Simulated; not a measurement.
# Sb3Pr2Pd2, PBE: a self-consistent calculation at fixed positions

Program: an electronic-structure code (development build), plane waves with its own PAW datasets. The cell is a crystal's, with a point defect. It was generated, and needn't be a real material.

## Input

Lengths are in Å, energies in eV and positions fractional. Keys for the starting density, mixing and convergence are left out.

```yaml
crystal:
  lattice:
    - [4.362153, 0.024722, 0.054589]
    - [0.024722, 4.410806, 0.019122]
    - [0.119746, 0.041946, 9.858579]
  atoms:
    - { symbol: Sb, position: [0.249617, 0.762347, 0.516484], spin: 0.0 }
    - { symbol: Sb, position: [0.222754, 0.245608, 0.644887], spin: 0.0 }
    - { symbol: Sb, position: [0.725329, 0.729104, 0.333088], spin: 0.0 }
    - { symbol: Pr, position: [0.239198, 0.288915, 0.251777], spin: 2.0 }
    - { symbol: Pr, position: [0.738514, 0.679633, 0.770284], spin: 2.0 }
    - { symbol: Pd, position: [0.728209, 0.273259, 0.011292], spin: 1.0 }
    - { symbol: Pd, position: [0.264536, 0.764492, 0.974161], spin: 1.0 }
kpoints:
  mp_grid: { grid: [4, 4, 2], shift: [0.0, 0.5, 0.5] }
magnetization:
  spin_polarized: true
scf:
  occupations: { method: gaussian, width: 0.1044 }
hamiltonian:
  pseudopotentials: { kind: paw }
  xc: pbe
basis:
  ecutwfc: 420
```

## Result

- Free energy: -47268.5479 eV per cell, -6752.6497 eV per atom (its zero depends on the PAW datasets)
- Energy extrapolated to zero smearing: -47268.5006 eV per cell
- Valence electrons: 107
- k-points at the start of the run: 16
- Spin: collinear
- Total spin moment of the cell: about 4.5 μB

Electrons near each atom are the smooth valence density's integral over a sphere (radii in Å: Sb 1.40, Pr 1.40, Pd 1.40). The spheres may overlap, only waves up to 11 Å⁻¹ are summed, and the values aren't ionic charges. The spin moments are the program's own, from other spheres that don't overlap.

| Atom | Electrons | Spin moment, μB |
|---|---|---|
| Sb 1 | 13.47 | 0.00 |
| Sb 2 | 13.42 | -0.01 |
| Sb 3 | 13.26 | -0.01 |
| Pr 4 | 10.45 | 2.19 |
| Pr 5 | 10.47 | 2.12 |
| Pd 6 | 17.06 | -0.04 |
| Pd 7 | 17.06 | -0.05 |

Long-wave Fourier components of the smooth valence density, as its integral over the cell times exp(-iG·r), in electrons:

| h k l | d, Å | Re | Im |
|---|---|---|---|
| 0 0 1 | 9.856 | 5.88 | 1.84 |
| 0 0 2 | 4.928 | 14.2 | 1.52 |
| 0 1 0 | 4.410 | -6.83 | 10.7 |
| 1 0 0 | 4.361 | -3.19 | -11.3 |
| 0 1 1 | 4.038 | -2.48 | -8.00 |
| 1 0 1 | 4.025 | 3.13 | 14.9 |
| 0 1 -1 | 4.013 | -0.57 | -8.97 |
| 1 0 -1 | 3.952 | -10.3 | 11.2 |
| 1 0 2 | 3.306 | -17.4 | -14.2 |
| 0 1 2 | 3.300 | -17.8 | 5.45 |
| 0 0 3 | 3.285 | 30.5 | 10.5 |
| 0 1 -2 | 3.273 | 27.1 | 8.57 |
| 1 0 -2 | 3.227 | 12.3 | -7.88 |
| 1 1 0 | 3.118 | 4.19 | -9.25 |

This state isn't known to be the ground state. An open f shell has many self-consistent states, and a run often ends in a higher one.
